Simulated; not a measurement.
# NiBaTb2O5, PBE: a self-consistent calculation at fixed positions

Program: an electronic-structure code (development build), plane waves with its own PAW datasets. The cell matches entry 2002502 of the Crystallography Open Database, at 1.011 times its volume per atom.

## Input

Lengths are in Å, energies in eV and positions fractional. Keys for the starting density, mixing and convergence are left out.

```yaml
crystal:
  lattice:
    - [0.0, 5.821974, 0.0]
    - [3.797332, 0.0, 0.0]
    - [1.898666, 2.910987, -5.725108]
  atoms:
    - { symbol: Ni, position: [0.5, 0.5, 0.0] }
    - { symbol: Ba, position: [0.0, 0.0, 0.0] }
    - { symbol: Tb, position: [0.7028, 0.2028, 0.5944] }
    - { symbol: Tb, position: [0.2972, 0.7972, 0.4056] }
    - { symbol: O, position: [0.086, 0.325, 0.35] }
    - { symbol: O, position: [0.564, 0.325, 0.35] }
    - { symbol: O, position: [0.914, 0.675, 0.65] }
    - { symbol: O, position: [0.436, 0.675, 0.65] }
    - { symbol: O, position: [0.5, 0.0, 0.0] }
kpoints:
  mp_grid: { grid: [4, 5, 3], shift: [0.0, 0.0, 0.5] }
magnetization:
  spin_polarized: false
scf:
  occupations: { method: fermi_dirac }
  lower_state_search: "off"
hamiltonian:
  pseudopotentials: { kind: paw }
  xc: pbe
basis:
  ecutwfc: 420
```

## Result

- Free energy: -34512.0158 eV per cell, -3834.6684 eV per atom (its zero depends on the PAW datasets)
- Energy extrapolated to zero smearing: -34511.3048 eV per cell
- Valence electrons: 96
- k-points at the start of the run: 31
- Spin: not polarised

Electrons near each atom are the smooth valence density's integral over a sphere (radii in Å: Ni 1.38, Ba 1.40, Tb 1.40, O 0.95). The spheres may overlap, only waves up to 11 Å⁻¹ are summed, and the values aren't ionic charges.

| Atom | Electrons |
|---|---|
| Ni 1 | 17.79 |
| Ba 2 | 7.32 |
| Tb 3 | 17.28 |
| Tb 4 | 17.28 |
| O 5 | 5.66 |
| O 6 | 5.66 |
| O 7 | 5.66 |
| O 8 | 5.66 |
| O 9 | 5.73 |

Long-wave Fourier components of the smooth valence density, as its integral over the cell times exp(-iG·r), in electrons:

| h k l | d, Å | Re | Im |
|---|---|---|---|
| 0 0 1 | 5.725 | -10.9 | 0.00 |
| 1 0 0 | 5.190 | -25.0 | 0.00 |
| 1 0 1 | 5.190 | -25.0 | 0.00 |
| 0 1 0 | 3.604 | -6.54 | 0.00 |
| 0 1 1 | 3.604 | -6.54 | 0.00 |
| 1 0 2 | 3.192 | 5.40 | 0.00 |
| 1 0 -1 | 3.192 | 5.40 | 0.00 |
| 1 1 1 | 3.181 | -10.0 | 0.00 |
| 1 -1 0 | 3.181 | -10.0 | 0.00 |
| 2 0 1 | 2.911 | 26.0 | 0.00 |
| 0 0 2 | 2.863 | 23.7 | 0.00 |
| 1 1 0 | 2.780 | 29.2 | 0.00 |
| 1 1 2 | 2.780 | 29.2 | 0.00 |
| 1 -1 1 | 2.780 | 29.2 | 0.00 |

This state isn't known to be the ground state.
